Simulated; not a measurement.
# Hg4F8, LDA: a self-consistent calculation at fixed positions

Program: an electronic-structure code (development build), plane waves with its own PAW datasets. The cell is a slab in vacuum. It was generated, and needn't be a real material.

## Input

Lengths are in Å, energies in eV and positions fractional. Keys for the starting density, mixing and convergence are left out.

```yaml
crystal:
  lattice:
    - [3.872178, 0.0, 0.0]
    - [2.003894, -3.388397, 0.0]
    - [0.0, 0.0, 29.90686001]
  atoms:
    - { symbol: Hg, position: [0.032155, 0.061495, 0.30050706] }
    - { symbol: Hg, position: [0.393204, 0.337021, 0.40636649] }
    - { symbol: Hg, position: [0.697451, 0.662511, 0.51471322] }
    - { symbol: Hg, position: [0.022188, 0.974075, 0.61819694] }
    - { symbol: F, position: [0.391947, 0.359701, 0.32812755] }
    - { symbol: F, position: [0.699923, 0.684595, 0.43350524] }
    - { symbol: F, position: [0.051206, 0.981193, 0.54036273] }
    - { symbol: F, position: [0.393381, 0.292505, 0.64511328] }
    - { symbol: F, position: [0.048246, 0.019675, 0.37939435] }
    - { symbol: F, position: [0.398916, 0.321608, 0.48807979] }
    - { symbol: F, position: [0.709391, 0.630787, 0.59466537] }
    - { symbol: F, position: [0.051148, 0.951852, 0.69949294] }
kpoints:
  mp_grid: { grid: [5, 5, 1], shift: [0.0, 0.5, 0.0] }
magnetization:
  spin_polarized: false
scf:
  occupations: { method: fermi_dirac }
hamiltonian:
  pseudopotentials: { kind: paw }
  xc: lda
basis:
  ecutwfc: 420
```

## Result

- Free energy: -60429.7021 eV per cell, -5035.8085 eV per atom (its zero depends on the PAW datasets)
- Energy extrapolated to zero smearing: -60429.5601 eV per cell
- Valence electrons: 136
- k-points at the start of the run: 13
- Spin: not polarised

Electrons near each atom are the smooth valence density's integral over a sphere (radii in Å: Hg 1.40, F 0.96). The spheres may overlap, only waves up to 11 Å⁻¹ are summed, and the values aren't ionic charges.

| Atom | Electrons |
|---|---|
| Hg 1 | 18.36 |
| Hg 2 | 18.33 |
| Hg 3 | 18.34 |
| Hg 4 | 18.31 |
| F 5 | 6.61 |
| F 6 | 6.62 |
| F 7 | 6.63 |
| F 8 | 6.55 |
| F 9 | 6.63 |
| F 10 | 6.62 |
| F 11 | 6.63 |
| F 12 | 6.36 |

Long-wave Fourier components of the smooth valence density, as its integral over the cell times exp(-iG·r), in electrons:

| h k l | d, Å | Re | Im |
|---|---|---|---|
| 0 0 1 | 29.907 | -97.9 | -11.1 |
| 0 0 2 | 14.953 | 21.9 | 4.86 |
| 0 0 3 | 9.969 | 23.3 | 10.0 |
| 0 0 4 | 7.477 | -17.1 | -11.6 |
| 0 0 5 | 5.981 | -4.22 | -3.05 |
| 0 0 6 | 4.984 | 6.75 | 12.9 |
| 0 0 7 | 4.272 | 0.21 | -0.99 |
| 0 0 8 | 3.738 | 8.88 | -23.6 |
| 1 1 0 | 3.391 | 20.4 | 0.13 |
| 0 1 0 | 3.388 | 14.8 | -6.97 |
| 1 1 1 | 3.369 | -3.31 | 0.11 |
| 1 1 -1 | 3.369 | -7.89 | 0.19 |
| 0 1 1 | 3.367 | -17.9 | 3.65 |
| 0 1 -1 | 3.367 | 14.5 | -4.12 |

This state isn't known to be the ground state.
